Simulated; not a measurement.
# Co2ScSn, a composed functional +U: a self-consistent calculation at fixed positions

Program: an electronic-structure code (development build), plane waves with its own PAW datasets. The cell is strained, with displaced atoms. It was generated, and needn't be a real material.

## Input

Lengths are in Å, energies in eV and positions fractional. Keys for the starting density, mixing and convergence are left out.

```yaml
crystal:
  lattice:
    - [-0.002481, 3.016688, 3.014539]
    - [3.00615, 0.000976, 3.011082]
    - [3.00749, 3.014572, -0.000364]
  atoms:
    - { symbol: Co, position: [0.234003, 0.0892, 0.29259] }
    - { symbol: Co, position: [0.737351, 0.76909, 0.713926] }
    - { symbol: Sc, position: [0.485096, 0.438854, 0.504808] }
    - { symbol: Sn, position: [0.016033, 0.07733, 0.963611] }
kpoints:
  mp_grid: { grid: [5, 5, 5], shift: [0.0, 0.0, 0.5] }
magnetization:
  spin_polarized: false
scf:
  occupations: { method: fermi_dirac, width: 0.0247 }
  lower_state_search: "off"
hamiltonian:
  pseudopotentials: { kind: paw }
  xc: { exchange: rpw86, correlation: lda }
  hubbard:
    projectors: all-electron-ortho-atomic
    sites: [{ species: Co, l: d, u_eff: 4.45 }]
basis:
  ecutwfc: 420
```

## Result

- Free energy: -18661.5207 eV per cell, -4665.3802 eV per atom (its zero depends on the PAW datasets)
- Energy extrapolated to zero smearing: -18661.5184 eV per cell
- Valence electrons: 59
- k-points at the start of the run: 63
- Spin: not polarised

Electrons near each atom are the smooth valence density's integral over a sphere (radii in Å: Co 1.39, Sc 1.40, Sn 1.40). The spheres may overlap, only waves up to 11 Å⁻¹ are summed, and the values aren't ionic charges.

| Atom | Electrons |
|---|---|
| Co 1 | 17.57 |
| Co 2 | 17.22 |
| Sc 3 | 10.21 |
| Sn 4 | 13.08 |

Eigenvalues of the Hubbard occupation matrices (for one spin):

- Co 1 3d: 0.72 0.76 0.89 0.90 0.90
- Co 2 3d: 0.72 0.78 0.87 0.88 0.89

Long-wave Fourier components of the smooth valence density, as the integral over the cell of the density times exp(-iG·r), in electrons:

| h k l | d, Å | Re | Im |
|---|---|---|---|
| 1 0 0 | 3.481 | 2.30 | -1.59 |
| 0 0 1 | 3.478 | -4.96 | 2.43 |
| 1 1 1 | 3.477 | -5.61 | -10.7 |
| 0 1 0 | 3.476 | 14.7 | -0.68 |
| 1 0 1 | 3.015 | -10.3 | -0.30 |
| 1 1 0 | 3.013 | -5.92 | -12.6 |
| 0 1 1 | 3.008 | -8.19 | -9.91 |
| 2 1 1 | 2.132 | 24.8 | 10.8 |
| 0 1 -1 | 2.130 | 20.8 | 4.36 |
| 1 0 -1 | 2.130 | 29.5 | 0.92 |
| 1 -1 0 | 2.130 | 25.7 | -5.15 |
| 1 1 2 | 2.129 | 27.6 | 10.8 |
| 1 2 1 | 2.127 | 14.0 | 9.49 |
| 2 0 1 | 1.819 | 4.92 | 0.21 |

This state isn't known to be the ground state. Spin polarisation was switched off, and a magnetic state may lie much lower.
